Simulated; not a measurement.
# Tm5As2N3, PBE: a self-consistent calculation at fixed positions

Program: an electronic-structure code (development build), plane waves with its own PAW datasets. The cell is a stack of two films. It was generated, and needn't be a real material.

## Input

Lengths are in Å, energies in eV and positions fractional. Keys for the starting density, mixing and convergence are left out.

```yaml
crystal:
  lattice:
    - [3.645496, -0.02067, 0.003706]
    - [1.840648, -3.182965, 0.00874]
    - [0.015512, -0.033284, 15.045348]
  atoms:
    - { symbol: Tm, position: [0.563371, 0.592767, 0.182974] }
    - { symbol: Tm, position: [0.949609, 0.837601, 0.439611] }
    - { symbol: As, position: [0.924705, 0.957312, 0.070921] }
    - { symbol: As, position: [0.265616, 0.248841, 0.314943] }
    - { symbol: Tm, position: [0.557119, 0.695799, 0.624119] }
    - { symbol: Tm, position: [0.893196, 0.075023, 0.7791] }
    - { symbol: Tm, position: [0.251686, 0.380652, 0.925628] }
    - { symbol: "N", position: [0.942556, 0.974541, 0.567223] }
    - { symbol: "N", position: [0.270638, 0.367483, 0.699952] }
    - { symbol: "N", position: [0.561336, 0.745307, 0.847689] }
kpoints:
  mp_grid: { grid: [6, 6, 2], shift: [0.0, 0.5, 0.0] }
magnetization:
  spin_polarized: false
scf:
  occupations: { method: fermi_dirac }
  lower_state_search: "off"
hamiltonian:
  pseudopotentials: { kind: paw }
  xc: pbe
basis:
  ecutwfc: 420
```

## Result

- Free energy: -75429.3578 eV per cell, -7542.9358 eV per atom (its zero depends on the PAW datasets)
- Energy extrapolated to zero smearing: -75428.5755 eV per cell
- Valence electrons: 160
- k-points at the start of the run: 36
- Spin: not polarised

Electrons near each atom are the smooth valence density's integral over a sphere (radii in Å: Tm 1.40, As 1.40, N 1.02). The spheres may overlap, only waves up to 11 Å⁻¹ are summed, and the values aren't ionic charges.

| Atom | Electrons |
|---|---|
| Tm 1 | 21.05 |
| Tm 2 | 21.24 |
| As 3 | 14.24 |
| As 4 | 14.17 |
| Tm 5 | 21.24 |
| Tm 6 | 21.22 |
| Tm 7 | 21.03 |
| N 8 | 4.92 |
| N 9 | 4.79 |
| N 10 | 4.86 |

Long-wave Fourier components of the smooth valence density, as its integral over the cell times exp(-iG·r), in electrons:

| h k l | d, Å | Re | Im |
|---|---|---|---|
| 0 0 1 | 15.045 | 0.73 | 10.2 |
| 0 0 2 | 7.523 | -8.86 | -0.40 |
| 0 0 3 | 5.015 | -7.08 | -0.49 |
| 0 0 4 | 3.761 | -16.4 | 14.2 |
| 1 1 0 | 3.176 | 14.4 | 10.6 |
| 0 1 0 | 3.172 | 3.36 | 13.5 |
| 1 0 0 | 3.146 | 5.69 | 4.27 |
| 1 1 1 | 3.110 | 1.45 | 9.09 |
| 0 1 1 | 3.107 | -5.34 | -13.2 |
| 1 1 -1 | 3.105 | 2.01 | -0.98 |
| 0 1 -1 | 3.102 | -16.7 | -30.8 |
| 1 0 -1 | 3.079 | 1.00 | -14.2 |
| 1 0 1 | 3.079 | -8.25 | -4.83 |
| 0 0 5 | 3.009 | 15.1 | -0.51 |

This state isn't known to be the ground state.
